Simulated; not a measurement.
# GeCl3, r2SCAN: a self-consistent calculation at fixed positions

Program: an electronic-structure code (development build), plane waves with its own PAW datasets. The cell is a known structure type with other elements put in, at an estimated volume. It was generated, and needn't be a real material.

## Input

Lengths are in Å, energies in eV and positions fractional. Keys for the starting density, mixing and convergence are left out.

```yaml
crystal:
  lattice:
    - [4.89351, 0.0, 0.0]
    - [0.0, 4.89351, 0.0]
    - [0.0, 0.0, 4.89351]
  atoms:
    - { symbol: Ge, position: [0.0, 0.0, 0.0] }
    - { symbol: Cl, position: [0.0, 0.5, 0.5] }
    - { symbol: Cl, position: [0.5, 0.0, 0.5] }
    - { symbol: Cl, position: [0.5, 0.5, 0.0] }
kpoints:
  mp_grid: { grid: [4, 4, 4], shift: [0.5, 0.5, 0.5] }
magnetization:
  spin_polarized: false
scf:
  occupations: { method: fermi_dirac }
  lower_state_search: "off"
hamiltonian:
  pseudopotentials: { kind: paw }
  xc: r2scan
basis:
  ecutwfc: 500
```

## Result

- Free energy: -7552.4886 eV per cell, -1888.1222 eV per atom (its zero depends on the PAW datasets)
- Energy extrapolated to zero smearing: -7552.3969 eV per cell
- Valence electrons: 35
- k-points at the start of the run: 4
- Spin: not polarised

Electrons near each atom are the smooth valence density's integral over a sphere (radii in Å: Ge 1.40, Cl 1.28). The spheres may overlap, only waves up to 11 Å⁻¹ are summed, and the values aren't ionic charges.

| Atom | Electrons |
|---|---|
| Ge 1 | 11.84 |
| Cl 2 | 6.00 |
| Cl 3 | 6.00 |
| Cl 4 | 6.00 |

Long-wave Fourier components of the smooth valence density, as its integral over the cell times exp(-iG·r), in electrons:

| h k l | d, Å | Re | Im |
|---|---|---|---|
| 0 0 1 | 4.894 | 5.91 | 0.00 |
| 0 1 0 | 4.894 | 5.91 | 0.00 |
| 1 0 0 | 4.894 | 5.91 | 0.00 |
| 0 1 1 | 3.460 | 5.89 | 0.00 |
| 0 1 -1 | 3.460 | 5.89 | 0.00 |
| 1 0 1 | 3.460 | 5.89 | 0.00 |
| 1 0 -1 | 3.460 | 5.89 | 0.00 |
| 1 1 0 | 3.460 | 5.89 | 0.00 |
| 1 -1 0 | 3.460 | 5.89 | 0.00 |
| 1 1 1 | 2.825 | 18.6 | 0.00 |
| 1 1 -1 | 2.825 | 18.6 | 0.00 |
| 1 -1 1 | 2.825 | 18.6 | 0.00 |
| 1 -1 -1 | 2.825 | 18.6 | 0.00 |
| 0 0 2 | 2.447 | 15.6 | 0.00 |

This state isn't known to be the ground state.
